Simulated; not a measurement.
# Cd6Se4, PBE with spin-orbit coupling: a self-consistent calculation at fixed positions

Program: an electronic-structure code (development build), plane waves with its own PAW datasets. The cell is a known structure type with other elements put in, at an estimated volume. It was generated, and needn't be a real material.

## Input

Lengths are in Å, energies in eV and positions fractional. Keys for the starting density, mixing and convergence are left out.

```yaml
crystal:
  lattice:
    - [7.206959, 0.0, 0.0]
    - [0.0, 7.206959, 0.0]
    - [0.0, 0.0, 4.816271]
  atoms:
    - { symbol: Cd, position: [0.0, 0.0, 0.0] }
    - { symbol: Cd, position: [0.5, 0.5, 0.0] }
    - { symbol: Cd, position: [0.647, 0.853, 0.219] }
    - { symbol: Cd, position: [0.853, 0.353, 0.781] }
    - { symbol: Cd, position: [0.353, 0.147, 0.219] }
    - { symbol: Cd, position: [0.147, 0.647, 0.781] }
    - { symbol: Se, position: [0.272, 0.772, 0.264] }
    - { symbol: Se, position: [0.772, 0.728, 0.736] }
    - { symbol: Se, position: [0.728, 0.228, 0.264] }
    - { symbol: Se, position: [0.228, 0.272, 0.736] }
kpoints:
  mp_grid: { grid: [3, 3, 4], shift: [0.5, 0.5, 0.5] }
magnetization:
  noncollinear: true
  spin_orbit: true
scf:
  occupations: { method: fermi_dirac }
hamiltonian:
  pseudopotentials: { kind: paw_fr }
  xc: pbe
basis:
  ecutwfc: 420
```

## Result

- Free energy: -71420.3318 eV per cell, -7142.0332 eV per atom (its zero depends on the PAW datasets)
- Energy extrapolated to zero smearing: -71420.2668 eV per cell
- Valence electrons: 184
- k-points at the start of the run: 6
- Spin: spinor wavefunctions, with every site's spin moment under 0.01 μB

Electrons near each atom are the smooth valence density's integral over a sphere (radii in Å: Cd 1.40, Se 1.40). The spheres may overlap, only waves up to 11 Å⁻¹ are summed, and the values aren't ionic charges.

| Atom | Electrons |
|---|---|
| Cd 1 | 18.77 |
| Cd 2 | 18.77 |
| Cd 3 | 18.75 |
| Cd 4 | 18.75 |
| Cd 5 | 18.75 |
| Cd 6 | 18.75 |
| Se 7 | 15.01 |
| Se 8 | 15.01 |
| Se 9 | 15.01 |
| Se 10 | 15.01 |

Long-wave Fourier components of the smooth valence density, as its integral over the cell times exp(-iG·r), in electrons:

| h k l | d, Å | Re | Im |
|---|---|---|---|
| 1 1 0 | 5.096 | 8.44 | 0.00 |
| 1 -1 0 | 5.096 | 8.44 | 0.00 |
| 0 0 1 | 4.816 | 41.8 | 0.00 |
| 0 1 1 | 4.004 | 0.00 | -44.1 |
| 0 1 -1 | 4.004 | 0.00 | 44.1 |
| 1 0 1 | 4.004 | 0.00 | 44.1 |
| 1 0 -1 | 4.004 | 0.00 | -44.1 |
| 0 2 0 | 3.603 | -32.9 | 0.00 |
| 2 0 0 | 3.603 | -32.9 | 0.00 |
| 1 1 1 | 3.500 | 25.4 | -9.75 |
| 1 1 -1 | 3.500 | 25.4 | 9.75 |
| 1 -1 1 | 3.500 | 25.4 | 9.75 |
| 1 -1 -1 | 3.500 | 25.4 | -9.75 |
| 1 2 0 | 3.223 | -30.8 | 0.00 |

This state isn't known to be the ground state.
